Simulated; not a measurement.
# F8Cs2Te2, r2SCAN: a self-consistent calculation at fixed positions

Program: an electronic-structure code (development build), plane waves with its own PAW datasets. The cell is a known structure type with other elements put in, at an estimated volume. It was generated, and needn't be a real material.

## Input

Lengths are in Å, energies in eV and positions fractional. Keys for the starting density, mixing and convergence are left out.

```yaml
crystal:
  lattice:
    - [6.805221, 0.0, 0.0]
    - [0.0, 5.026389, 0.0]
    - [-3.270501, 0.0, 8.127414]
  atoms:
    - { symbol: F, position: [0.5457, 0.956, 0.704] }
    - { symbol: F, position: [0.4543, 0.456, 0.296] }
    - { symbol: Cs, position: [0.09711, 0.7934, 0.78213] }
    - { symbol: Cs, position: [0.90289, 0.2934, 0.21787] }
    - { symbol: F, position: [0.494, 0.3642, 0.8738] }
    - { symbol: F, position: [0.506, 0.8642, 0.1262] }
    - { symbol: Te, position: [0.54168, 0.2912, 0.68915] }
    - { symbol: Te, position: [0.45832, 0.7912, 0.31085] }
    - { symbol: F, position: [0.8398, 0.315, 0.8337] }
    - { symbol: F, position: [0.1602, 0.815, 0.1663] }
    - { symbol: F, position: [0.2339, 0.283, 0.5867] }
    - { symbol: F, position: [0.7661, 0.783, 0.4133] }
kpoints:
  mp_grid: { grid: [3, 4, 3], shift: [0.0, 0.5, 0.5] }
magnetization:
  spin_polarized: false
scf:
  occupations: { method: fermi_dirac }
  lower_state_search: "off"
hamiltonian:
  pseudopotentials: { kind: paw }
  xc: r2scan
basis:
  ecutwfc: 500
```

## Result

- Free energy: -31838.8788 eV per cell, -2653.2399 eV per atom (its zero depends on the PAW datasets)
- Energy extrapolated to zero smearing: -31838.8104 eV per cell
- Valence electrons: 106
- k-points at the start of the run: 10
- Spin: not polarised

Electrons near each atom are the smooth valence density's integral over a sphere (radii in Å: F 0.96, Cs 1.40, Te 1.40). The spheres may overlap, only waves up to 11 Å⁻¹ are summed, and the values aren't ionic charges.

| Atom | Electrons |
|---|---|
| F 1 | 6.92 |
| F 2 | 6.92 |
| Cs 3 | 6.67 |
| Cs 4 | 6.67 |
| F 5 | 6.84 |
| F 6 | 6.84 |
| Te 7 | 15.48 |
| Te 8 | 15.48 |
| F 9 | 6.78 |
| F 10 | 6.78 |
| F 11 | 6.77 |
| F 12 | 6.77 |

Long-wave Fourier components of the smooth valence density, as its integral over the cell times exp(-iG·r), in electrons:

| h k l | d, Å | Re | Im |
|---|---|---|---|
| 0 0 1 | 8.127 | -7.12 | 0.00 |
| 1 0 0 | 6.313 | -32.9 | 0.00 |
| 1 0 -1 | 6.241 | 14.0 | 0.00 |
| 0 1 1 | 4.275 | 31.0 | -3.18 |
| 0 1 -1 | 4.275 | -31.0 | 3.18 |
| 1 0 1 | 4.273 | 1.46 | 0.00 |
| 1 0 -2 | 4.205 | 27.2 | 0.00 |
| 0 0 2 | 4.064 | -35.6 | 0.00 |
| 1 1 0 | 3.932 | 7.01 | -0.91 |
| 1 -1 0 | 3.932 | -7.01 | -0.91 |
| 1 1 -1 | 3.914 | 37.5 | -4.59 |
| 1 -1 -1 | 3.914 | -37.5 | -4.59 |
| 2 0 -1 | 3.402 | -7.37 | 0.00 |
| 1 1 1 | 3.255 | -7.17 | -5.06 |

This state isn't known to be the ground state.
